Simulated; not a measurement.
# VTl4Sr2, r2SCANh: a self-consistent calculation at fixed positions

Program: an electronic-structure code (development build), plane waves with its own PAW datasets. The cell is a known structure type with other elements put in, at an estimated volume. It was generated, and needn't be a real material.

## Input

Lengths are in Å, energies in eV and positions fractional. Keys for the starting density, mixing and convergence are left out.

```yaml
crystal:
  lattice:
    - [0.0, 4.769752, 0.0]
    - [4.769752, 0.0, 0.0]
    - [2.384876, 2.384876, -7.705223]
  atoms:
    - { symbol: V, position: [0.0, 0.0, 0.0] }
    - { symbol: Tl, position: [0.5, 0.0, 0.0] }
    - { symbol: Tl, position: [0.0, 0.5, 0.0] }
    - { symbol: Tl, position: [0.146, 0.146, 0.708] }
    - { symbol: Tl, position: [0.854, 0.854, 0.292] }
    - { symbol: Sr, position: [0.354, 0.354, 0.292] }
    - { symbol: Sr, position: [0.646, 0.646, 0.708] }
kpoints:
  mp_grid: { grid: [2, 2, 1], shift: [0, 0, 0] }
magnetization:
  spin_polarized: false
scf:
  occupations: { method: fermi_dirac }
hamiltonian:
  pseudopotentials: { kind: paw }
  xc: r2scanh
basis:
  ecutwfc: 500
```

## Result

The hybrid ran on the mesh above. Its free energy and density were then corrected to a 4×4×3 mesh, by adding the change that an r2SCAN run showed between the two meshes.

- Free energy: -55852.7632 eV per cell, -7978.9662 eV per atom (its zero depends on the PAW datasets)
- Valence electrons: 85
- k-points at the start of the run: 3
- Spin: not polarised

Electrons near each atom are the smooth valence density's integral over a sphere (radii in Å: V 1.40, Tl 1.40, Sr 1.40). The spheres may overlap, only waves up to 11 Å⁻¹ are summed, and the values aren't ionic charges.

| Atom | Electrons |
|---|---|
| V 1 | 13.51 |
| Tl 2 | 11.77 |
| Tl 3 | 11.77 |
| Tl 4 | 11.66 |
| Tl 5 | 11.66 |
| Sr 6 | 8.07 |
| Sr 7 | 8.07 |

Long-wave Fourier components of the smooth valence density, as its integral over the cell times exp(-iG·r), in electrons:

| h k l | d, Å | Re | Im |
|---|---|---|---|
| 0 0 1 | 7.705 | 24.8 | 0.00 |
| 0 1 0 | 4.556 | 14.3 | 0.00 |
| 0 1 1 | 4.556 | 14.3 | 0.00 |
| 1 0 0 | 4.556 | 14.3 | 0.00 |
| 1 0 1 | 4.556 | 14.3 | 0.00 |
| 0 0 2 | 3.853 | 2.22 | 0.00 |
| 0 1 2 | 3.495 | 4.44 | 0.00 |
| 0 1 -1 | 3.495 | 4.43 | 0.00 |
| 1 0 2 | 3.495 | 4.44 | 0.00 |
| 1 0 -1 | 3.495 | 4.43 | 0.00 |
| 1 1 1 | 3.373 | 19.6 | 0.00 |
| 1 -1 0 | 3.373 | 19.6 | 0.00 |
| 1 1 0 | 3.090 | -11.9 | 0.00 |
| 1 1 2 | 3.090 | -12.0 | 0.00 |

This state isn't known to be the ground state.
